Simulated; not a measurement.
# Ir6Hf2, a composed functional: a self-consistent calculation at fixed positions

Program: an electronic-structure code (development build), plane waves with its own PAW datasets. The cell is strained, with displaced atoms. It was generated, and needn't be a real material.

## Input

Lengths are in Å, energies in eV and positions fractional. Keys for the starting density, mixing and convergence are left out.

```yaml
crystal:
  lattice:
    - [3.91925, -0.020936, -3.881764]
    - [0.041029, 3.685882, 0.061965]
    - [4.036634, 0.102994, 3.999148]
  atoms:
    - { symbol: Ir, position: [0.260922, 0.50539, 0.754468] }
    - { symbol: Ir, position: [0.753817, 0.5116, 0.242106] }
    - { symbol: Ir, position: [0.97948, 0.008623, 0.504781] }
    - { symbol: Ir, position: [0.4777, 0.017175, 0.999899] }
    - { symbol: Ir, position: [0.270014, 0.499751, 0.248484] }
    - { symbol: Ir, position: [0.744091, 0.51298, 0.7408] }
    - { symbol: Hf, position: [0.010643, 0.046647, 0.031134] }
    - { symbol: Hf, position: [0.495169, 0.029307, 0.48851] }
kpoints:
  mp_grid: { grid: [3, 5, 3], shift: [0.0, 0.5, 0.5] }
magnetization:
  spin_polarized: false
scf:
  occupations: { method: fermi_dirac }
  lower_state_search: "off"
hamiltonian:
  pseudopotentials: { kind: paw }
  xc: { exchange: { slater: 0.36, rpw86: 0.64 }, correlation: lyp }
basis:
  ecutwfc: 420
```

## Result

- Free energy: -102318.2343 eV per cell, -12789.7793 eV per atom (its zero depends on the PAW datasets)
- Energy extrapolated to zero smearing: -102318.1403 eV per cell
- Valence electrons: 154
- k-points at the start of the run: 23
- Spin: not polarised

Electrons near each atom are the smooth valence density's integral over a sphere (radii in Å: Ir 1.40, Hf 1.40). The spheres may overlap, only waves up to 11 Å⁻¹ are summed, and the values aren't ionic charges.

| Atom | Electrons |
|---|---|
| Ir 1 | 16.36 |
| Ir 2 | 16.42 |
| Ir 3 | 16.32 |
| Ir 4 | 16.46 |
| Ir 5 | 16.52 |
| Ir 6 | 16.30 |
| Hf 7 | 24.66 |
| Hf 8 | 24.68 |

Long-wave Fourier components of the smooth valence density, as its integral over the cell times exp(-iG·r), in electrons:

| h k l | d, Å | Re | Im |
|---|---|---|---|
| 0 0 1 | 5.679 | 0.05 | -5.66 |
| 1 0 0 | 5.516 | -2.99 | -2.23 |
| 1 0 1 | 3.976 | 15.4 | -6.81 |
| 1 0 -1 | 3.938 | 15.9 | -2.41 |
| 0 1 0 | 3.684 | 14.5 | -9.04 |
| 0 1 1 | 3.146 | -2.80 | -6.67 |
| 1 -1 0 | 3.075 | 3.46 | -0.46 |
| 1 1 0 | 3.052 | -0.11 | -3.17 |
| 0 1 -1 | 3.038 | 0.60 | 1.90 |
| 0 0 2 | 2.839 | 13.4 | -6.24 |
| 2 0 0 | 2.758 | 14.2 | 6.95 |
| 1 -1 -1 | 2.734 | 13.6 | 5.50 |
| 1 1 1 | 2.731 | 12.1 | -10.0 |
| 1 -1 1 | 2.675 | 14.1 | 1.71 |

This state isn't known to be the ground state.
